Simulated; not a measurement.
# Ir, revPBE0: a self-consistent calculation at fixed positions

Program: an electronic-structure code (development build), plane waves with its own PAW datasets. The system is an isolated atom, molecule or cluster in a periodic box.

## Input

Lengths are in Å, energies in eV and positions fractional. Keys for the starting density, mixing and convergence are left out.

```yaml
crystal:
  lattice:
    - [10.399462, 0.0, 0.0]
    - [0.0, 10.858396, 0.0]
    - [0.0, 0.0, 10.783976]
  atoms:
    - { symbol: Ir, position: [0.5, 0.5, 0.5], spin: 3.0 }
kpoints:
  mp_grid: { grid: [1, 1, 1], shift: [0, 0, 0] }
magnetization:
  spin_polarized: true
scf:
  occupations: { method: gaussian, width: 0.0499 }
hamiltonian:
  pseudopotentials: { kind: paw }
  xc: revpbe0
basis:
  ecutwfc: 420
```

## Result

- Free energy: -11935.4437 eV per cell, -11935.4437 eV per atom (its zero depends on the PAW datasets)
- Valence electrons: 17
- Spin: collinear
- Total spin moment of the cell: about 3.0 μB

Electrons near each atom are the smooth valence density's integral over a sphere (radii in Å: Ir 1.40). The spheres may overlap, only waves up to 11 Å⁻¹ are summed, and the values aren't ionic charges. The spin moments are the program's own, from other spheres that don't overlap.

| Atom | Electrons | Spin moment, μB |
|---|---|---|
| Ir 1 | 15.38 | 3.00 |

Long-wave Fourier components of the smooth valence density, as its integral over the cell times exp(-iG·r), in electrons:

| h k l | d, Å | Re | Im |
|---|---|---|---|
| 0 1 0 | 10.858 | -16.2 | 0.00 |
| 0 0 1 | 10.784 | -16.2 | 0.00 |
| 1 0 0 | 10.399 | -16.2 | 0.00 |
| 0 1 1 | 7.652 | 15.5 | 0.00 |
| 0 1 -1 | 7.652 | 15.5 | 0.00 |
| 1 1 0 | 7.511 | 15.4 | 0.00 |
| 1 -1 0 | 7.511 | 15.4 | 0.00 |
| 1 0 1 | 7.486 | 15.4 | 0.00 |
| 1 0 -1 | 7.486 | 15.4 | 0.00 |
| 1 1 1 | 6.163 | -14.8 | 0.00 |
| 1 1 -1 | 6.163 | -14.8 | 0.00 |
| 1 -1 1 | 6.163 | -14.8 | 0.00 |
| 1 -1 -1 | 6.163 | -14.8 | 0.00 |
| 0 2 0 | 5.429 | 14.2 | 0.00 |

This state isn't known to be the ground state.
